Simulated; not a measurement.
# GaNd3InN2As2Cr6, r2SCAN: a self-consistent calculation at fixed positions

Program: an electronic-structure code (development build), plane waves with its own PAW datasets. The cell is a stack of two films. It was generated, and needn't be a real material.

## Input

Lengths are in Å, energies in eV and positions fractional. Keys for the starting density, mixing and convergence are left out.

```yaml
crystal:
  lattice:
    - [5.446795, 0.034264, -0.021798]
    - [0.034264, 5.466892, 0.035588]
    - [-0.040188, 0.065611, 10.155789]
  atoms:
    - { symbol: Ga, position: [0.730774, 0.683188, 0.388679] }
    - { symbol: Nd, position: [0.739993, 0.190108, 0.388834] }
    - { symbol: Nd, position: [0.739641, 0.680465, 0.133373] }
    - { symbol: Nd, position: [0.226309, 0.692022, 0.391941] }
    - { symbol: In, position: [0.236544, 0.182451, 0.126139] }
    - { symbol: "N", position: [0.673641, 0.601774, 0.661138] }
    - { symbol: "N", position: [0.171878, 0.095302, 0.664908] }
    - { symbol: As, position: [0.675731, 0.091213, 0.876026] }
    - { symbol: As, position: [0.166297, 0.587126, 0.879938] }
    - { symbol: Cr, position: [0.362654, 0.779019, 0.663025] }
    - { symbol: Cr, position: [0.857637, 0.913591, 0.663872] }
    - { symbol: Cr, position: [0.987582, 0.417613, 0.661723] }
    - { symbol: Cr, position: [0.48671, 0.278852, 0.661419] }
    - { symbol: Cr, position: [0.178362, 0.09656, 0.873374] }
    - { symbol: Cr, position: [0.677297, 0.598777, 0.87567] }
kpoints:
  mp_grid: { grid: [4, 4, 2], shift: [0.0, 0.0, 0.0] }
magnetization:
  spin_polarized: false
scf:
  occupations: { method: fermi_dirac }
  lower_state_search: standard
hamiltonian:
  pseudopotentials: { kind: paw }
  xc: r2scan
basis:
  ecutwfc: 500
```

## Result

- Free energy: -62220.2637 eV per cell, -4148.0176 eV per atom (its zero depends on the PAW datasets)
- Energy extrapolated to zero smearing: -62219.5453 eV per cell
- Valence electrons: 192
- k-points at the start of the run: 20
- Spin: not polarised

Electrons near each atom are the smooth valence density's integral over a sphere (radii in Å: Ga 1.40, Nd 1.40, In 1.40, N 1.02, As 1.40, Cr 1.40). The spheres may overlap, only waves up to 11 Å⁻¹ are summed, and the values aren't ionic charges.

| Atom | Electrons |
|---|---|
| Ga 1 | 12.50 |
| Nd 2 | 11.59 |
| Nd 3 | 11.63 |
| Nd 4 | 11.61 |
| In 5 | 11.40 |
| N 6 | 4.97 |
| N 7 | 4.95 |
| As 8 | 14.11 |
| As 9 | 14.09 |
| Cr 10 | 13.67 |
| Cr 11 | 13.61 |
| Cr 12 | 13.56 |
| Cr 13 | 13.52 |
| Cr 14 | 13.23 |
| Cr 15 | 13.26 |

Long-wave Fourier components of the smooth valence density, as its integral over the cell times exp(-iG·r), in electrons:

| h k l | d, Å | Re | Im |
|---|---|---|---|
| 0 0 1 | 10.155 | -5.72 | 50.3 |
| 0 1 0 | 5.466 | -4.82 | 10.7 |
| 1 0 0 | 5.446 | 0.11 | 12.0 |
| 0 0 2 | 5.077 | -20.1 | 9.84 |
| 0 1 1 | 4.840 | 9.96 | -5.22 |
| 1 0 -1 | 4.816 | -5.80 | -9.39 |
| 0 1 -1 | 4.787 | -2.87 | -11.8 |
| 1 0 1 | 4.784 | 8.24 | -8.53 |
| 1 1 0 | 3.883 | -12.0 | -4.93 |
| 1 -1 0 | 3.834 | 9.54 | -3.93 |
| 0 1 2 | 3.745 | -11.3 | -2.83 |
| 1 0 -2 | 3.729 | 11.3 | 0.43 |
| 1 0 2 | 3.699 | -11.0 | 0.49 |
| 0 1 -2 | 3.696 | 8.08 | 5.43 |

This state isn't known to be the ground state.
